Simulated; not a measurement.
# Se4In2Hg, PBE: a self-consistent calculation at fixed positions

Program: an electronic-structure code (development build), plane waves with its own PAW datasets. The cell is a crystal's, with a point defect. It was generated, and needn't be a real material.

## Input

Lengths are in Å, energies in eV and positions fractional. Keys for the starting density, mixing and convergence are left out.

```yaml
crystal:
  lattice:
    - [-0.17449, 5.854626, 0.018462]
    - [5.847034, -0.17449, 0.176285]
    - [2.655827, 2.821171, -5.793618]
  atoms:
    - { symbol: Se, position: [0.360953, 0.350979, 0.710538] }
    - { symbol: Se, position: [0.590482, 0.119837, 0.229404] }
    - { symbol: In, position: [0.929075, 0.822049, 0.682098] }
    - { symbol: Se, position: [0.114845, 0.617783, 0.291058] }
    - { symbol: Hg, position: [0.928226, 0.006823, 0.0144] }
    - { symbol: Se, position: [0.686894, 0.261746, 0.501861] }
    - { symbol: In, position: [0.47704, 0.501498, 0.054319] }
kpoints:
  mp_grid: { grid: [4, 4, 3], shift: [0.0, 0.0, 0.5] }
magnetization:
  spin_polarized: false
scf:
  occupations: { method: fermi_dirac }
  lower_state_search: "off"
hamiltonian:
  pseudopotentials: { kind: paw }
  xc: pbe
basis:
  ecutwfc: 420
```

## Result

- Free energy: -46883.1899 eV per cell, -6697.5986 eV per atom (its zero depends on the PAW datasets)
- Energy extrapolated to zero smearing: -46883.1301 eV per cell
- Valence electrons: 110
- k-points at the start of the run: 26
- Spin: not polarised

Electrons near each atom are the smooth valence density's integral over a sphere (radii in Å: Se 1.40, In 1.40, Hg 1.40). The spheres may overlap, only waves up to 11 Å⁻¹ are summed, and the values aren't ionic charges.

| Atom | Electrons |
|---|---|
| Se 1 | 15.19 |
| Se 2 | 15.34 |
| In 3 | 11.35 |
| Se 4 | 14.97 |
| Hg 5 | 18.76 |
| Se 6 | 15.19 |
| In 7 | 11.63 |

Long-wave Fourier components of the smooth valence density, as the integral over the cell of the density times exp(-iG·r), in electrons:

| h k l | d, Å | Re | Im |
|---|---|---|---|
| 0 0 1 | 5.883 | 3.66 | -9.19 |
| 0 1 0 | 5.356 | 1.58 | -16.2 |
| 1 0 0 | 5.255 | -1.28 | 10.7 |
| 1 0 1 | 5.217 | 9.37 | 0.81 |
| 0 1 1 | 5.102 | 13.9 | 6.42 |
| 1 -1 0 | 4.258 | 6.29 | -6.41 |
| 1 1 1 | 4.010 | 16.1 | -7.90 |
| 1 -1 1 | 3.513 | 30.9 | 52.1 |
| 1 1 0 | 3.390 | 25.0 | 52.7 |
| 1 -1 -1 | 3.389 | 21.9 | -21.3 |
| 0 1 -1 | 3.350 | 7.98 | 9.15 |
| 1 0 -1 | 3.271 | 0.08 | -4.50 |
| 1 0 2 | 3.243 | 8.96 | 28.8 |
| 1 1 2 | 3.242 | 45.3 | -32.0 |

This state isn't known to be the ground state.
